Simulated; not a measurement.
# Lu8N4, PBE: a self-consistent calculation at fixed positions

Program: an electronic-structure code (development build), plane waves with its own PAW datasets. The cell is a known structure type with other elements put in, at an estimated volume. It was generated, and needn't be a real material.

## Input

Lengths are in Å, energies in eV and positions fractional. Keys for the starting density, mixing and convergence are left out.

```yaml
crystal:
  lattice:
    - [7.563828, 0.0, 0.0]
    - [0.0, 4.427087, 0.0]
    - [0.0, 0.0, 9.114762]
  atoms:
    - { symbol: Lu, position: [0.845, 0.25, 0.074] }
    - { symbol: Lu, position: [0.655, 0.75, 0.574] }
    - { symbol: Lu, position: [0.345, 0.25, 0.426] }
    - { symbol: Lu, position: [0.155, 0.75, 0.926] }
    - { symbol: Lu, position: [0.978, 0.25, 0.676] }
    - { symbol: Lu, position: [0.522, 0.75, 0.176] }
    - { symbol: Lu, position: [0.478, 0.25, 0.824] }
    - { symbol: Lu, position: [0.022, 0.75, 0.324] }
    - { symbol: "N", position: [0.245, 0.25, 0.107] }
    - { symbol: "N", position: [0.255, 0.75, 0.607] }
    - { symbol: "N", position: [0.745, 0.25, 0.393] }
    - { symbol: "N", position: [0.755, 0.75, 0.893] }
kpoints:
  mp_grid: { grid: [3, 4, 2], shift: [0.5, 0.0, 0.5] }
magnetization:
  spin_polarized: false
scf:
  occupations: { method: cold, width: 0.1987 }
  lower_state_search: "off"
hamiltonian:
  pseudopotentials: { kind: paw }
  xc: pbe
basis:
  ecutwfc: 420
```

## Result

- Free energy: -119388.9412 eV per cell, -9949.0784 eV per atom (its zero depends on the PAW datasets)
- Energy extrapolated to zero smearing: -119388.9250 eV per cell
- Valence electrons: 220
- k-points at the start of the run: 6
- Spin: not polarised

Electrons near each atom are the smooth valence density's integral over a sphere (radii in Å: Lu 1.40, N 1.02). The spheres may overlap, only waves up to 11 Å⁻¹ are summed, and the values aren't ionic charges.

| Atom | Electrons |
|---|---|
| Lu 1 | 22.68 |
| Lu 2 | 22.68 |
| Lu 3 | 22.68 |
| Lu 4 | 22.68 |
| Lu 5 | 22.64 |
| Lu 6 | 22.64 |
| Lu 7 | 22.64 |
| Lu 8 | 22.64 |
| N 9 | 4.35 |
| N 10 | 4.35 |
| N 11 | 4.35 |
| N 12 | 4.35 |

Long-wave Fourier components of the smooth valence density, as its integral over the cell times exp(-iG·r), in electrons:

| h k l | d, Å | Re | Im |
|---|---|---|---|
| 1 0 1 | 5.821 | 5.64 | 0.00 |
| 1 0 -1 | 5.821 | 5.64 | 0.00 |
| 0 0 2 | 4.557 | 3.93 | 0.00 |
| 0 1 1 | 3.982 | 24.8 | 0.00 |
| 0 1 -1 | 3.982 | -24.8 | 0.00 |
| 1 0 2 | 3.904 | 44.6 | 0.00 |
| 1 0 -2 | 3.904 | -44.6 | 0.00 |
| 2 0 0 | 3.782 | 29.7 | 0.00 |
| 1 1 1 | 3.524 | 38.3 | 0.00 |
| 1 1 -1 | 3.524 | 38.3 | 0.00 |
| 1 -1 1 | 3.524 | -38.3 | 0.00 |
| 1 -1 -1 | 3.524 | -38.3 | 0.00 |
| 2 0 1 | 3.493 | 12.4 | 0.00 |
| 2 0 -1 | 3.493 | -12.4 | 0.00 |

This state isn't known to be the ground state.
